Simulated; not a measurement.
# C6Tl4, PBE: a self-consistent calculation at fixed positions

Program: an electronic-structure code (development build), plane waves with its own PAW datasets. The cell is a known structure type with other elements put in, then strained and with its atoms displaced. It was generated, and needn't be a real material.

## Input

Lengths are in Å, energies in eV and positions fractional. Keys for the starting density, mixing and convergence are left out.

```yaml
crystal:
  lattice:
    - [0.025815, 0.064859, 4.104526]
    - [0.062877, -5.68569, 1.963373]
    - [7.018512, -0.093357, -2.009125]
  atoms:
    - { symbol: C, position: [0.815471, 0.004733, 0.001782] }
    - { symbol: C, position: [0.580141, 0.505372, 0.488846] }
    - { symbol: C, position: [0.915289, 0.533808, 0.158656] }
    - { symbol: C, position: [0.297655, 0.473365, 0.833933] }
    - { symbol: C, position: [0.546431, 0.015898, 0.33948] }
    - { symbol: C, position: [0.214494, 0.959111, 0.67135] }
    - { symbol: Tl, position: [0.553537, 0.725391, 0.898185] }
    - { symbol: Tl, position: [0.420285, 0.260475, 0.095934] }
    - { symbol: Tl, position: [0.451063, 0.223976, 0.596418] }
    - { symbol: Tl, position: [0.058442, 0.76757, 0.398223] }
kpoints:
  mp_grid: { grid: [5, 3, 3], shift: [0.5, 0.0, 0.5] }
magnetization:
  spin_polarized: false
scf:
  occupations: { method: fermi_dirac, width: 0.0521 }
  lower_state_search: "off"
hamiltonian:
  pseudopotentials: { kind: paw }
  xc: pbe
basis:
  ecutwfc: 420
```

## Result

- Free energy: -47253.2859 eV per cell, -4725.3286 eV per atom (its zero depends on the PAW datasets)
- Energy extrapolated to zero smearing: -47253.2780 eV per cell
- Valence electrons: 76
- k-points at the start of the run: 23
- Spin: not polarised

Electrons near each atom are the smooth valence density's integral over a sphere (radii in Å: C 1.06, Tl 1.40). The spheres may overlap, only waves up to 11 Å⁻¹ are summed, and the values aren't ionic charges.

| Atom | Electrons |
|---|---|
| C 1 | 3.36 |
| C 2 | 3.34 |
| C 3 | 3.41 |
| C 4 | 3.51 |
| C 5 | 3.51 |
| C 6 | 3.47 |
| Tl 7 | 11.70 |
| Tl 8 | 11.58 |
| Tl 9 | 11.51 |
| Tl 10 | 11.60 |

Long-wave Fourier components of the smooth valence density, as its integral over the cell times exp(-iG·r), in electrons:

| h k l | d, Å | Re | Im |
|---|---|---|---|
| 0 0 1 | 7.030 | 0.15 | -0.05 |
| 0 1 0 | 5.715 | 0.56 | 0.66 |
| 0 1 1 | 4.474 | -3.81 | -0.63 |
| 0 1 -1 | 4.397 | -3.89 | -0.32 |
| 1 0 0 | 3.765 | -17.2 | -6.13 |
| 1 0 -1 | 3.753 | -8.95 | 14.4 |
| 1 1 0 | 3.706 | -4.99 | 15.6 |
| 1 1 -1 | 3.673 | -14.7 | -9.16 |
| 0 0 2 | 3.515 | 10.3 | 0.72 |
| 0 1 2 | 3.018 | -24.5 | -2.14 |
| 1 0 1 | 3.007 | -3.32 | -3.76 |
| 1 0 -2 | 2.989 | -0.90 | -3.75 |
| 1 1 1 | 2.989 | 2.84 | -3.76 |
| 0 1 -2 | 2.971 | 24.1 | -0.12 |

This state isn't known to be the ground state.
